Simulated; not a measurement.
# Gd3In3Pd6, r2SCAN: a self-consistent calculation at fixed positions

Program: an electronic-structure code (development build), plane waves with its own PAW datasets. The cell is a slab in vacuum. It was generated, and needn't be a real material.

## Input

Lengths are in Å, energies in eV and positions fractional. Keys for the starting density, mixing and convergence are left out.

```yaml
crystal:
  lattice:
    - [4.854031, 0.0, 0.0]
    - [2.423197, -4.187553, 0.0]
    - [0.0, 0.0, 24.126242]
  symmetry: { detect: false, time_reversal: true }
  atoms:
    - { symbol: Gd, position: [0.495582, 0.6077, 0.015963], spin: 7.0 }
    - { symbol: Gd, position: [0.814639, 0.943221, 0.182031], spin: 7.0 }
    - { symbol: Gd, position: [0.241006, 0.231554, 0.34247], spin: 7.0 }
    - { symbol: In, position: [0.177838, 0.193074, 0.103787] }
    - { symbol: In, position: [0.578703, 0.529859, 0.268484] }
    - { symbol: In, position: [0.913206, 0.881031, 0.430597] }
    - { symbol: Pd, position: [0.590397, 0.540312, 0.142751], spin: 1.0 }
    - { symbol: Pd, position: [0.884736, 0.840231, 0.29711], spin: 1.0 }
    - { symbol: Pd, position: [0.175057, 0.264011, 0.476018], spin: 1.0 }
    - { symbol: Pd, position: [0.904235, 0.84106, 0.060079], spin: 1.0 }
    - { symbol: Pd, position: [0.251813, 0.157234, 0.2333], spin: 1.0 }
    - { symbol: Pd, position: [0.505028, 0.544657, 0.392479], spin: 1.0 }
kpoints:
  mp_grid: { grid: [4, 4, 1], shift: [0.0, 0.5, 0.0] }
magnetization:
  spin_polarized: true
scf:
  occupations: { method: fermi_dirac, width: 0.142 }
  lower_state_search: "off"
hamiltonian:
  pseudopotentials: { kind: paw }
  xc: r2scan
basis:
  ecutwfc: 500
```

## Result

- Free energy: -86793.1441 eV per cell, -7232.7620 eV per atom (its zero depends on the PAW datasets)
- Energy extrapolated to zero smearing: -86792.9021 eV per cell
- Valence electrons: 201
- k-points at the start of the run: 8
- Spin: collinear

Electrons near each atom are the smooth valence density's integral over a sphere (radii in Å: Gd 1.40, In 1.40, Pd 1.40). The spheres may overlap, only waves up to 11 Å⁻¹ are summed, and the values aren't ionic charges. The spin moments are the program's own, from other spheres that don't overlap.

| Atom | Electrons | Spin moment, μB |
|---|---|---|
| Gd 1 | 15.61 | 7.06 |
| Gd 2 | 15.84 | 7.02 |
| Gd 3 | 15.79 | 7.00 |
| In 4 | 11.52 | 0.01 |
| In 5 | 11.57 | 0.00 |
| In 6 | 11.39 | 0.00 |
| Pd 7 | 17.37 | -0.01 |
| Pd 8 | 17.38 | 0.00 |
| Pd 9 | 17.04 | -0.01 |
| Pd 10 | 17.31 | -0.03 |
| Pd 11 | 17.40 | 0.01 |
| Pd 12 | 17.25 | 0.00 |

Long-wave Fourier components of the smooth valence density, as its integral over the cell times exp(-iG·r), in electrons:

| h k l | d, Å | Re | Im |
|---|---|---|---|
| 0 0 1 | 24.126 | 5.15 | -128 |
| 0 0 2 | 12.063 | -4.36 | -1.01 |
| 0 0 3 | 8.042 | 4.60 | -32.9 |
| 0 0 4 | 6.032 | 5.90 | -3.35 |
| 0 0 5 | 4.825 | -1.01 | -22.6 |
| 1 0 0 | 4.201 | -0.59 | -1.75 |
| 1 1 0 | 4.198 | -3.08 | -0.18 |
| 0 1 0 | 4.188 | -0.93 | 4.47 |
| 1 0 1 | 4.139 | -5.41 | 21.6 |
| 1 0 -1 | 4.139 | -12.5 | 18.8 |
| 1 1 1 | 4.136 | 18.7 | 1.13 |
| 1 1 -1 | 4.136 | 14.3 | -8.36 |
| 0 1 1 | 4.126 | 1.30 | 18.0 |
| 0 1 -1 | 4.126 | 0.46 | 28.7 |

This state isn't known to be the ground state.
